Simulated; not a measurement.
# MnSi2, a composed functional: a self-consistent calculation at fixed positions

Program: an electronic-structure code (development build), plane waves with its own PAW datasets. The cell is a known structure type with other elements put in, at an estimated volume. It was generated, and needn't be a real material.

## Input

Lengths are in Å, energies in eV and positions fractional. Keys for the starting density, mixing and convergence are left out.

```yaml
crystal:
  lattice:
    - [3.457321, 0.0, 0.0]
    - [-1.728661, 2.994133, 0.0]
    - [0.0, 0.0, 3.662192]
  atoms:
    - { symbol: Mn, position: [0.0, 0.0, 0.0] }
    - { symbol: Si, position: [0.3333, 0.6667, 0.5] }
    - { symbol: Si, position: [0.6666, 0.3333, 0.5] }
kpoints:
  mp_grid: { grid: [4, 4, 3], shift: [0, 0, 0] }
magnetization:
  spin_polarized: false
scf:
  occupations: { method: fermi_dirac, width: 0.0495 }
hamiltonian:
  pseudopotentials: { kind: paw }
  xc: { preset: r2scan0, exx: 0.278 }
basis:
  ecutwfc: 500
```

## Result

The hybrid ran on the mesh above. Its free energy and density were then corrected to a 6×6×5 mesh, by adding the change that an r2SCAN run showed between the two meshes.

- Free energy: -5172.7609 eV per cell, -1724.2536 eV per atom (its zero depends on the PAW datasets)
- Valence electrons: 23
- k-points at the start of the run: 14
- Spin: not polarised

Electrons near each atom are the smooth valence density's integral over a sphere (radii in Å: Mn 1.40, Si 1.40). The spheres may overlap, only waves up to 11 Å⁻¹ are summed, and the values aren't ionic charges.

| Atom | Electrons |
|---|---|
| Mn 1 | 14.53 |
| Si 2 | 4.61 |
| Si 3 | 4.61 |

Long-wave Fourier components of the smooth valence density, as its integral over the cell times exp(-iG·r), in electrons:

| h k l | d, Å | Re | Im |
|---|---|---|---|
| 0 0 1 | 3.662 | 8.19 | 0.00 |
| 0 1 0 | 2.994 | 9.30 | 0.00 |
| 1 0 0 | 2.994 | 9.31 | 0.00 |
| 1 -1 0 | 2.994 | 9.31 | 0.00 |
| 0 1 1 | 2.318 | 9.05 | 0.00 |
| 0 1 -1 | 2.318 | 9.05 | 0.00 |
| 1 0 1 | 2.318 | 9.05 | 0.00 |
| 1 0 -1 | 2.318 | 9.05 | 0.00 |
| 1 -1 1 | 2.318 | 9.05 | 0.00 |
| 1 -1 -1 | 2.318 | 9.05 | 0.00 |
| 0 0 2 | 1.831 | 7.04 | 0.00 |
| 1 1 0 | 1.729 | 5.92 | 0.00 |
| 1 -2 0 | 1.729 | 5.92 | 0.00 |
| 2 -1 0 | 1.729 | 5.94 | 0.00 |

A later search on this cell and these settings reached a state 52 meV per atom lower, so the state above isn't the ground state.
